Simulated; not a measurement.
# O6Ba2Ca, r2SCAN: a self-consistent calculation at fixed positions

Program: an electronic-structure code (development build), plane waves with its own PAW datasets. The cell is a crystal's, with a point defect. It was generated, and needn't be a real material.

## Input

Lengths are in Å, energies in eV and positions fractional. Keys for the starting density, mixing and convergence are left out.

```yaml
crystal:
  lattice:
    - [0.000952, 4.172298, 4.14676]
    - [4.124167, 0.090453, 4.057259]
    - [4.252099, 4.210728, -0.037478]
  atoms:
    - { symbol: O, position: [0.739158, 0.224102, 0.231367] }
    - { symbol: O, position: [0.262044, 0.773152, 0.244081] }
    - { symbol: O, position: [0.232208, 0.730612, 0.797221] }
    - { symbol: O, position: [0.776236, 0.215106, 0.76788] }
    - { symbol: O, position: [0.244591, 0.227647, 0.769966] }
    - { symbol: O, position: [0.755791, 0.813871, 0.216567] }
    - { symbol: Ba, position: [0.241902, 0.265298, 0.242435] }
    - { symbol: Ba, position: [0.768302, 0.731371, 0.741441] }
    - { symbol: Ca, position: [0.484163, 0.510873, 0.529905] }
kpoints:
  mp_grid: { grid: [4, 4, 4], shift: [0.5, 0.0, 0.5] }
magnetization:
  spin_polarized: false
scf:
  occupations: { method: fermi_dirac }
  lower_state_search: "off"
hamiltonian:
  pseudopotentials: { kind: paw }
  xc: r2scan
total_charge: 2
basis:
  ecutwfc: 500
```

## Result

- Free energy: -17166.1819 eV per cell, -1907.3535 eV per atom (its zero depends on the PAW datasets)
- Energy extrapolated to zero smearing: -17165.9075 eV per cell
- Valence electrons: 64
- k-points at the start of the run: 32
- Spin: not polarised

Electrons near each atom are the smooth valence density's integral over a sphere (radii in Å: O 0.95, Ba 1.40, Ca 1.40). The spheres may overlap, only waves up to 11 Å⁻¹ are summed, and the values aren't ionic charges.

| Atom | Electrons |
|---|---|
| O 1 | 5.20 |
| O 2 | 5.28 |
| O 3 | 5.32 |
| O 4 | 5.24 |
| O 5 | 5.26 |
| O 6 | 5.19 |
| Ba 7 | 7.27 |
| Ba 8 | 7.25 |
| Ca 9 | 8.95 |

Long-wave Fourier components of the smooth valence density, as its integral over the cell times exp(-iG·r), in electrons:

| h k l | d, Å | Re | Im |
|---|---|---|---|
| 0 0 1 | 4.870 | -2.69 | 1.35 |
| 1 1 1 | 4.813 | -4.16 | 1.43 |
| 1 0 0 | 4.812 | -5.41 | -1.00 |
| 0 1 0 | 4.675 | -3.75 | 0.25 |
| 0 1 1 | 4.185 | 6.34 | -3.88 |
| 1 0 1 | 4.144 | 6.30 | 1.18 |
| 1 1 0 | 4.119 | 6.68 | 3.23 |
| 1 1 2 | 2.992 | 4.29 | -0.82 |
| 1 0 -1 | 2.982 | 4.12 | -0.85 |
| 2 1 1 | 2.941 | 3.72 | 4.40 |
| 0 1 -1 | 2.902 | 4.14 | 3.04 |
| 1 -1 0 | 2.900 | 3.22 | 3.45 |
| 1 2 1 | 2.891 | 4.25 | -2.32 |
| 0 1 2 | 2.558 | -6.84 | 2.21 |

This state isn't known to be the ground state.
